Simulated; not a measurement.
# O6Ti2La2, PBE: a self-consistent calculation at fixed positions

Program: an electronic-structure code (development build), plane waves with its own PAW datasets. The cell is strained, with displaced atoms. It was generated, and needn't be a real material.

## Input

Lengths are in Å, energies in eV and positions fractional. Keys for the starting density, mixing and convergence are left out.

```yaml
crystal:
  lattice:
    - [7.987682, -0.035054, -0.082876]
    - [-0.017527, 4.006161, 0.011699]
    - [-0.041438, 0.011699, 4.036581]
  atoms:
    - { symbol: O, position: [0.24008, 0.50543, 0.993245] }
    - { symbol: O, position: [0.746999, 0.522671, 0.995481] }
    - { symbol: O, position: [0.008547, 0.487163, 0.499865] }
    - { symbol: O, position: [0.498111, 0.513295, 0.523648] }
    - { symbol: O, position: [0.247151, 0.007091, 0.49676] }
    - { symbol: O, position: [0.745076, 0.995867, 0.484129] }
    - { symbol: Ti, position: [0.25942, 0.504784, 0.504316] }
    - { symbol: Ti, position: [0.751521, 0.513372, 0.494473] }
    - { symbol: La, position: [0.00129, 0.01216, 0.013445] }
    - { symbol: La, position: [0.512998, 0.989003, 0.977763] }
kpoints:
  mp_grid: { grid: [3, 5, 5], shift: [0.0, 0.5, 0.5] }
magnetization:
  spin_polarized: false
scf:
  occupations: { method: fermi_dirac }
  lower_state_search: "off"
hamiltonian:
  pseudopotentials: { kind: paw }
  xc: pbe
basis:
  ecutwfc: 420
```

## Result

- Free energy: -20920.7649 eV per cell, -2092.0765 eV per atom (its zero depends on the PAW datasets)
- Energy extrapolated to zero smearing: -20920.6984 eV per cell
- Valence electrons: 82
- k-points at the start of the run: 38
- Spin: not polarised

Electrons near each atom are the smooth valence density's integral over a sphere (radii in Å: O 0.95, Ti 1.40, La 1.40). The spheres may overlap, only waves up to 11 Å⁻¹ are summed, and the values aren't ionic charges.

| Atom | Electrons |
|---|---|
| O 1 | 5.68 |
| O 2 | 5.70 |
| O 3 | 5.69 |
| O 4 | 5.73 |
| O 5 | 5.69 |
| O 6 | 5.71 |
| Ti 7 | 11.90 |
| Ti 8 | 11.76 |
| La 9 | 8.09 |
| La 10 | 8.12 |

Long-wave Fourier components of the smooth valence density, as its integral over the cell times exp(-iG·r), in electrons:

| h k l | d, Å | Re | Im |
|---|---|---|---|
| 1 0 0 | 7.986 | -0.33 | 0.31 |
| 0 0 1 | 4.036 | -16.0 | 0.78 |
| 0 1 0 | 4.006 | -16.0 | 1.80 |
| 2 0 0 | 3.993 | -16.0 | -1.66 |
| 1 0 -1 | 3.632 | -0.25 | 2.66 |
| 1 -1 0 | 3.593 | 1.51 | 2.34 |
| 1 0 1 | 3.572 | 1.59 | -1.21 |
| 1 1 0 | 3.568 | -1.27 | -0.87 |
| 2 0 -1 | 2.868 | 12.6 | -2.67 |
| 0 1 1 | 2.851 | 12.3 | -1.20 |
| 2 -1 0 | 2.840 | 12.3 | 0.53 |
| 0 1 -1 | 2.835 | 12.5 | 1.25 |
| 2 1 0 | 2.816 | 12.1 | -2.45 |
| 2 0 1 | 2.810 | 12.2 | -0.41 |

This state isn't known to be the ground state.
